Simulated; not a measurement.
# Y4Ge4K4S15, r2SCAN: a self-consistent calculation at fixed positions

Program: an electronic-structure code (development build), plane waves with its own PAW datasets. The cell is a crystal's, with a point defect. It was generated, and needn't be a real material.

## Input

Lengths are in Å, energies in eV and positions fractional. Keys for the starting density, mixing and convergence are left out.

```yaml
crystal:
  lattice:
    - [12.837002, -0.121291, 0.159427]
    - [-0.062655, 6.190188, 0.118839]
    - [-2.565783, 0.171711, 8.389231]
  atoms:
    - { symbol: "Y", position: [0.111332, 0.482821, 0.551775] }
    - { symbol: "Y", position: [0.616473, 0.482303, 0.558991] }
    - { symbol: "Y", position: [0.387649, 0.972971, 0.445426] }
    - { symbol: "Y", position: [0.877851, 0.982776, 0.45031] }
    - { symbol: Ge, position: [0.390586, 0.508419, 0.683182] }
    - { symbol: Ge, position: [0.887655, 0.517448, 0.670958] }
    - { symbol: Ge, position: [0.101871, 0.018392, 0.318031] }
    - { symbol: Ge, position: [0.613482, 0.017384, 0.323133] }
    - { symbol: K, position: [0.136701, 0.490195, 0.066645] }
    - { symbol: K, position: [0.635192, 0.504807, 0.071458] }
    - { symbol: K, position: [0.372664, 0.009772, 0.941228] }
    - { symbol: K, position: [0.866534, 0.995031, 0.932733] }
    - { symbol: S, position: [0.287194, 0.53508, 0.838463] }
    - { symbol: S, position: [0.788076, 0.520268, 0.83785] }
    - { symbol: S, position: [0.213805, 0.018837, 0.165088] }
    - { symbol: S, position: [0.717085, 0.007953, 0.168041] }
    - { symbol: S, position: [0.013216, 0.748469, 0.71582] }
    - { symbol: S, position: [0.510635, 0.749413, 0.721419] }
    - { symbol: S, position: [0.480369, 0.253014, 0.277535] }
    - { symbol: S, position: [0.493771, 0.244626, 0.707087] }
    - { symbol: S, position: [0.990629, 0.2443, 0.701917] }
    - { symbol: S, position: [0.008427, 0.759343, 0.306051] }
    - { symbol: S, position: [0.509554, 0.747789, 0.29672] }
    - { symbol: S, position: [0.281334, 0.578567, 0.417694] }
    - { symbol: S, position: [0.780826, 0.576549, 0.433722] }
    - { symbol: S, position: [0.22133, 0.077785, 0.576359] }
    - { symbol: S, position: [0.716715, 0.07413, 0.572302] }
kpoints:
  mp_grid: { grid: [2, 3, 2], shift: [0.0, 0.0, 0.0] }
magnetization:
  spin_polarized: false
scf:
  occupations: { method: fermi_dirac, width: 0.1113 }
  lower_state_search: "off"
hamiltonian:
  pseudopotentials: { kind: paw }
  xc: r2scan
basis:
  ecutwfc: 500
```

## Result

- Free energy: -52443.4646 eV per cell, -1942.3505 eV per atom (its zero depends on the PAW datasets)
- Energy extrapolated to zero smearing: -52443.4637 eV per cell
- Valence electrons: 226
- k-points at the start of the run: 8
- Spin: not polarised

Electrons near each atom are the smooth valence density's integral over a sphere (radii in Å: Y 1.40, Ge 1.40, K 1.40, S 1.32). The spheres may overlap, only waves up to 11 Å⁻¹ are summed, and the values aren't ionic charges.

| Atom | Electrons |
|---|---|
| Y 1 | 8.75 |
| Y 2 | 8.80 |
| Y 3 | 8.79 |
| Y 4 | 8.79 |
| Ge 5 | 13.67 |
| Ge 6 | 13.79 |
| Ge 7 | 13.47 |
| Ge 8 | 13.65 |
| K 9 | 7.82 |
| K 10 | 7.82 |
| K 11 | 7.82 |
| K 12 | 7.82 |
| S 13 | 5.41 |
| S 14 | 5.41 |
| S 15 | 5.39 |
| S 16 | 5.45 |
| S 17 | 5.56 |
| S 18 | 5.57 |
| S 19 | 5.45 |
| S 20 | 5.58 |
| S 21 | 5.54 |
| S 22 | 5.71 |
| S 23 | 5.57 |
| S 24 | 5.38 |
| S 25 | 5.52 |
| S 26 | 5.36 |
| S 27 | 5.45 |

Long-wave Fourier components of the smooth valence density, as the integral over the cell of the density times exp(-iG·r), in electrons:

| h k l | d, Å | Re | Im |
|---|---|---|---|
| 1 0 0 | 12.322 | -5.80 | 1.01 |
| 0 0 1 | 8.416 | -47.5 | 4.89 |
| 1 0 -1 | 8.084 | 0.50 | -6.58 |
| 1 0 1 | 6.189 | -1.27 | 2.17 |
| 0 1 0 | 6.186 | 0.56 | 5.23 |
| 2 0 0 | 6.161 | 8.73 | 0.27 |
| 2 0 -1 | 5.807 | 35.2 | -4.76 |
| 1 -1 0 | 5.547 | 2.10 | -3.72 |
| 1 1 0 | 5.511 | -1.03 | 5.33 |
| 0 1 1 | 5.075 | 2.92 | -51.6 |
| 1 -1 -1 | 5.013 | 3.92 | 1.97 |
| 0 1 -1 | 4.899 | -2.67 | 47.8 |
| 1 1 -1 | 4.819 | -3.75 | -1.29 |
| 1 1 1 | 4.427 | 3.63 | -0.65 |

This state isn't known to be the ground state.
